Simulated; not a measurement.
# C8Ca4, PBE: a self-consistent calculation at fixed positions

Program: an electronic-structure code (development build), plane waves with its own PAW datasets. The cell matches entry 1540818 of the Crystallography Open Database, at 1.000 times its volume per atom.

## Input

Lengths are in Å, energies in eV and positions fractional. Keys for the starting density, mixing and convergence are left out.

```yaml
crystal:
  lattice:
    - [4.22033, 5.91999, 0.0]
    - [4.19967, -5.91999, 0.0]
    - [0.17186, 0.23337, -3.92933]
  atoms:
    - { symbol: C, position: [0.313, 0.061, 0.808] }
    - { symbol: C, position: [0.687, 0.939, 0.192] }
    - { symbol: Ca, position: [0.516, 0.234, 0.283] }
    - { symbol: Ca, position: [0.484, 0.766, 0.717] }
    - { symbol: Ca, position: [0.984, 0.766, 0.217] }
    - { symbol: Ca, position: [0.016, 0.234, 0.783] }
    - { symbol: C, position: [0.19, 0.942, 0.683] }
    - { symbol: C, position: [0.81, 0.058, 0.317] }
    - { symbol: C, position: [0.75, 0.43, 0.683] }
    - { symbol: C, position: [0.25, 0.57, 0.317] }
    - { symbol: C, position: [0.75, 0.57, 0.808] }
    - { symbol: C, position: [0.25, 0.43, 0.192] }
kpoints:
  mp_grid: { grid: [3, 3, 5], shift: [0.5, 0.5, 0.0] }
magnetization:
  spin_polarized: false
scf:
  occupations: { method: fermi_dirac }
  lower_state_search: "off"
hamiltonian:
  pseudopotentials: { kind: paw }
  xc: pbe
basis:
  ecutwfc: 420
```

## Result

- Free energy: -9270.6957 eV per cell, -772.5580 eV per atom (its zero depends on the PAW datasets)
- Energy extrapolated to zero smearing: -9270.6957 eV per cell
- Valence electrons: 72
- k-points at the start of the run: 23
- Spin: not polarised

Electrons near each atom are the smooth valence density's integral over a sphere (radii in Å: C 1.06, Ca 1.40). The spheres may overlap, only waves up to 11 Å⁻¹ are summed, and the values aren't ionic charges.

| Atom | Electrons |
|---|---|
| C 1 | 4.54 |
| C 2 | 4.54 |
| Ca 3 | 8.43 |
| Ca 4 | 8.43 |
| Ca 5 | 8.42 |
| Ca 6 | 8.42 |
| C 7 | 4.53 |
| C 8 | 4.53 |
| C 9 | 4.59 |
| C 10 | 4.59 |
| C 11 | 4.59 |
| C 12 | 4.59 |

Long-wave Fourier components of the smooth valence density, as its integral over the cell times exp(-iG·r), in electrons:

| h k l | d, Å | Re | Im |
|---|---|---|---|
| 0 1 0 | 6.856 | 3.80 | 0.00 |
| 1 0 0 | 6.851 | -0.14 | 0.00 |
| 1 1 0 | 4.206 | -0.17 | 0.00 |
| 0 0 1 | 3.929 | -0.65 | 0.00 |
| 1 -2 0 | 3.569 | 0.11 | 0.00 |
| 2 -1 0 | 3.567 | 7.49 | 0.00 |
| 1 0 1 | 3.516 | 4.90 | 0.00 |
| 0 2 0 | 3.428 | -9.77 | 0.00 |
| 2 0 0 | 3.425 | 5.46 | 0.00 |
| 0 1 1 | 3.411 | 0.05 | 0.00 |
| 0 1 -1 | 3.408 | -0.10 | 0.00 |
| 1 -1 1 | 3.365 | -1.34 | 0.00 |
| 1 0 -1 | 3.310 | 1.64 | 0.00 |
| 1 -1 -1 | 3.186 | 7.20 | 0.00 |

This state isn't known to be the ground state.
